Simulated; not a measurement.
# Fe5Y, PBE +U: a self-consistent calculation at fixed positions

Program: an electronic-structure code (development build), plane waves with its own PAW datasets. The cell is a slab in vacuum. It was generated, and needn't be a real material.

## Input

Lengths are in Å, energies in eV and positions fractional. Keys for the starting density, mixing and convergence are left out.

```yaml
crystal:
  lattice:
    - [4.866977, 0.0, 0.0]
    - [0.006312, -3.97411, 0.0]
    - [0.0, 0.0, 19.77464396]
  atoms:
    - { symbol: Fe, position: [0.643708, 0.474881, 0.45529537], spin: 4.0 }
    - { symbol: Fe, position: [0.924992, 0.51425, 0.57015661], spin: 4.0 }
    - { symbol: Fe, position: [0.196793, 0.492131, 0.46304252], spin: 4.0 }
    - { symbol: "Y", position: [0.369153, 0.991054, 0.55904265], spin: 0.0 }
    - { symbol: Fe, position: [0.397162, 0.994834, 0.42984339], spin: 4.0 }
    - { symbol: Fe, position: [0.912332, 0.997585, 0.49486846], spin: 4.0 }
kpoints:
  mp_grid: { grid: [4, 5, 1], shift: [0.0, 0.0, 0.0] }
magnetization:
  spin_polarized: true
scf:
  occupations: { method: gaussian, width: 0.1227 }
hamiltonian:
  pseudopotentials: { kind: paw }
  xc: pbe
  hubbard:
    projectors: all-electron-ortho-atomic
    sites: [{ species: Fe, l: d, u_eff: 2.78 }]
efield:
  axis: 3
  dipole_correction: true
  amplitude: 0.15
basis:
  ecutwfc: 420
```

## Result

- Free energy: -26237.0333 eV per cell, -4372.8389 eV per atom (its zero depends on the PAW datasets)
- Energy extrapolated to zero smearing: -26237.0179 eV per cell
- Valence electrons: 91
- k-points at the start of the run: 11
- Spin: collinear
- Total spin moment of the cell: about 13.3 μB

Electrons near each atom are the smooth valence density's integral over a sphere (radii in Å: Fe 1.40, Y 1.40). The spheres may overlap, only waves up to 11 Å⁻¹ are summed, and the values aren't ionic charges. The spin moments are the program's own, from other spheres that don't overlap.

| Atom | Electrons | Spin moment, μB |
|---|---|---|
| Fe 1 | 15.86 | 2.68 |
| Fe 2 | 15.41 | 2.88 |
| Fe 3 | 16.09 | 2.58 |
| Y 4 | 9.10 | -0.26 |
| Fe 5 | 15.80 | 2.74 |
| Fe 6 | 15.89 | 2.52 |

Long-wave Fourier components of the smooth valence density, as its integral over the cell times exp(-iG·r), in electrons:

| h k l | d, Å | Re | Im |
|---|---|---|---|
| 0 0 1 | 19.775 | -85.2 | -4.71 |
| 0 0 2 | 9.887 | 69.4 | 9.38 |
| 0 0 3 | 6.591 | -47.4 | -13.8 |
| 0 0 4 | 4.944 | 24.0 | 17.5 |
| 1 0 0 | 4.867 | 3.86 | -2.81 |
| 1 0 1 | 4.726 | -8.19 | 11.2 |
| 1 0 -1 | 4.726 | -0.33 | -6.69 |
| 1 0 2 | 4.367 | 12.3 | -16.7 |
| 1 0 -2 | 4.367 | -1.57 | 15.1 |
| 0 1 0 | 3.974 | -5.91 | -0.52 |
| 0 0 5 | 3.955 | -3.24 | -20.1 |
| 1 0 3 | 3.915 | -15.4 | 18.0 |
| 1 0 -3 | 3.915 | 1.42 | -20.6 |
| 0 1 1 | 3.896 | 4.34 | -1.80 |

This state isn't known to be the ground state.
